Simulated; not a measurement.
# P8Au2Li2, PBE with spin-orbit coupling: a self-consistent calculation at fixed positions

Program: an electronic-structure code (development build), plane waves with its own PAW datasets. The cell is a known structure type with other elements put in, at an estimated volume. It was generated, and needn't be a real material.

## Input

Lengths are in Å, energies in eV and positions fractional. Keys for the starting density, mixing and convergence are left out.

```yaml
crystal:
  lattice:
    - [8.911455, 0.0, 4.729245]
    - [0.0, 3.389666, 0.0]
    - [-2.898083, 0.0, 4.729245]
  atoms:
    - { symbol: P, position: [0.11787, 0.985, 0.3111] }
    - { symbol: P, position: [0.38213, 0.485, 0.1889] }
    - { symbol: P, position: [0.88213, 0.015, 0.6889] }
    - { symbol: P, position: [0.61787, 0.515, 0.8111] }
    - { symbol: Au, position: [0.0, 0.0, 0.0] }
    - { symbol: Au, position: [0.5, 0.5, 0.5] }
    - { symbol: P, position: [0.13962, 0.33611, 0.83702] }
    - { symbol: P, position: [0.36038, 0.83611, 0.66298] }
    - { symbol: P, position: [0.86038, 0.66389, 0.16298] }
    - { symbol: P, position: [0.63962, 0.16389, 0.33702] }
    - { symbol: Li, position: [0.0, 0.5, 0.5] }
    - { symbol: Li, position: [0.5, 0.0, 0.0] }
kpoints:
  mp_grid: { grid: [2, 5, 3], shift: [0.0, 0.0, 0.0] }
magnetization:
  noncollinear: true
  spin_orbit: true
scf:
  occupations: { method: fermi_dirac }
hamiltonian:
  pseudopotentials: { kind: paw_fr }
  xc: pbe
basis:
  ecutwfc: 420
```

## Result

- Free energy: -32811.0699 eV per cell, -2734.2558 eV per atom (its zero depends on the PAW datasets)
- Energy extrapolated to zero smearing: -32810.9531 eV per cell
- Valence electrons: 84
- k-points at the start of the run: 12
- Spin: spinor wavefunctions, with every site's spin moment under 0.01 μB

Electrons near each atom are the smooth valence density's integral over a sphere (radii in Å: P 1.39, Au 1.40, Li 1.40). The spheres may overlap, only waves up to 11 Å⁻¹ are summed, and the values aren't ionic charges.

| Atom | Electrons |
|---|---|
| P 1 | 4.93 |
| P 2 | 4.93 |
| P 3 | 4.93 |
| P 4 | 4.93 |
| Au 5 | 19.30 |
| Au 6 | 19.30 |
| P 7 | 4.83 |
| P 8 | 4.83 |
| P 9 | 4.83 |
| P 10 | 4.83 |
| Li 11 | 3.66 |
| Li 12 | 3.66 |

Long-wave Fourier components of the smooth valence density, as its integral over the cell times exp(-iG·r), in electrons:

| h k l | d, Å | Re | Im |
|---|---|---|---|
| 2 0 0 | 5.035 | 34.9 | 0.00 |
| 1 0 -1 | 4.983 | 26.6 | 0.00 |
| 1 0 1 | 4.729 | 26.8 | 0.00 |
| 1 1 0 | 3.212 | 23.7 | 0.00 |
| 1 -1 0 | 3.212 | 23.7 | 0.00 |
| 3 0 -1 | 2.952 | 19.8 | 0.00 |
| 0 1 1 | 2.891 | 22.1 | 0.00 |
| 0 1 -1 | 2.891 | 22.1 | 0.00 |
| 2 1 0 | 2.812 | -4.46 | 0.00 |
| 2 -1 0 | 2.812 | 4.46 | 0.00 |
| 1 1 -1 | 2.803 | -5.29 | 0.00 |
| 1 -1 -1 | 2.803 | 5.29 | 0.00 |
| 3 0 1 | 2.795 | 15.0 | 0.00 |
| 0 0 2 | 2.768 | 18.5 | 0.00 |

This state isn't known to be the ground state.
